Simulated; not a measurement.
# Sb4Yb2Mg4, PBE +U: a self-consistent calculation at fixed positions

Program: an electronic-structure code (development build), plane waves with its own PAW datasets. The cell is strained, with displaced atoms. It was generated, and needn't be a real material.

## Input

Lengths are in Å, energies in eV and positions fractional. Keys for the starting density, mixing and convergence are left out.

```yaml
crystal:
  lattice:
    - [7.056049, 4.052873, -0.242555]
    - [-2.304677, 3.970878, -0.043312]
    - [-0.161537, -0.174358, 7.603053]
  atoms:
    - { symbol: Sb, position: [0.334703, 0.970282, 0.238099] }
    - { symbol: Sb, position: [0.856739, 0.404104, 0.237066] }
    - { symbol: Sb, position: [0.160334, 0.471546, 0.768761] }
    - { symbol: Sb, position: [0.69269, 0.009247, 0.774576] }
    - { symbol: Yb, position: [0.988079, 0.032173, 0.021129] }
    - { symbol: Yb, position: [0.498428, 0.53844, 0.999025] }
    - { symbol: Mg, position: [0.349889, 0.014908, 0.63653] }
    - { symbol: Mg, position: [0.809987, 0.508432, 0.644467] }
    - { symbol: Mg, position: [0.148636, 0.500814, 0.37339] }
    - { symbol: Mg, position: [0.662521, 0.958831, 0.366224] }
kpoints:
  mp_grid: { grid: [3, 4, 3], shift: [0.5, 0.0, 0.0] }
magnetization:
  spin_polarized: true
scf:
  occupations: { method: fermi_dirac, width: 0.0463 }
hamiltonian:
  pseudopotentials: { kind: paw }
  xc: pbe
  hubbard:
    projectors: all-electron-ortho-atomic
    sites: [{ species: Yb, l: f, u_eff: 6.76 }]
basis:
  ecutwfc: 420
```

## Result

- Free energy: -61227.6997 eV per cell, -6122.7700 eV per atom (its zero depends on the PAW datasets)
- Energy extrapolated to zero smearing: -61227.6996 eV per cell
- Valence electrons: 148
- k-points at the start of the run: 19
- Spin: collinear, with every site's spin moment under 0.01 μB

Electrons near each atom are the smooth valence density's integral over a sphere (radii in Å: Sb 1.40, Yb 1.40, Mg 1.40). The spheres may overlap, only waves up to 11 Å⁻¹ are summed, and the values aren't ionic charges.

| Atom | Electrons |
|---|---|
| Sb 1 | 13.26 |
| Sb 2 | 13.38 |
| Sb 3 | 13.22 |
| Sb 4 | 13.33 |
| Yb 5 | 22.22 |
| Yb 6 | 22.07 |
| Mg 7 | 8.82 |
| Mg 8 | 8.94 |
| Mg 9 | 8.94 |
| Mg 10 | 8.86 |

Long-wave Fourier components of the smooth valence density, as its integral over the cell times exp(-iG·r), in electrons:

| h k l | d, Å | Re | Im |
|---|---|---|---|
| 1 0 0 | 8.126 | 2.71 | 3.14 |
| 0 0 1 | 7.592 | 25.8 | -2.18 |
| 1 0 -1 | 5.721 | 3.20 | 5.17 |
| 1 0 1 | 5.389 | -1.52 | -2.15 |
| 0 1 0 | 4.591 | 1.93 | -4.72 |
| 2 0 0 | 4.063 | 2.78 | 4.78 |
| 1 -1 0 | 4.006 | -3.23 | 18.4 |
| 1 1 0 | 3.988 | 3.26 | -10.8 |
| 0 1 -1 | 3.962 | 1.02 | 3.43 |
| 0 1 1 | 3.896 | 0.26 | -5.49 |
| 0 0 2 | 3.796 | -9.02 | -1.99 |
| 2 0 -1 | 3.675 | 27.1 | 13.2 |
| 1 1 -1 | 3.599 | 65.2 | 1.58 |
| 1 -1 -1 | 3.562 | 49.1 | 4.32 |

This state isn't known to be the ground state.
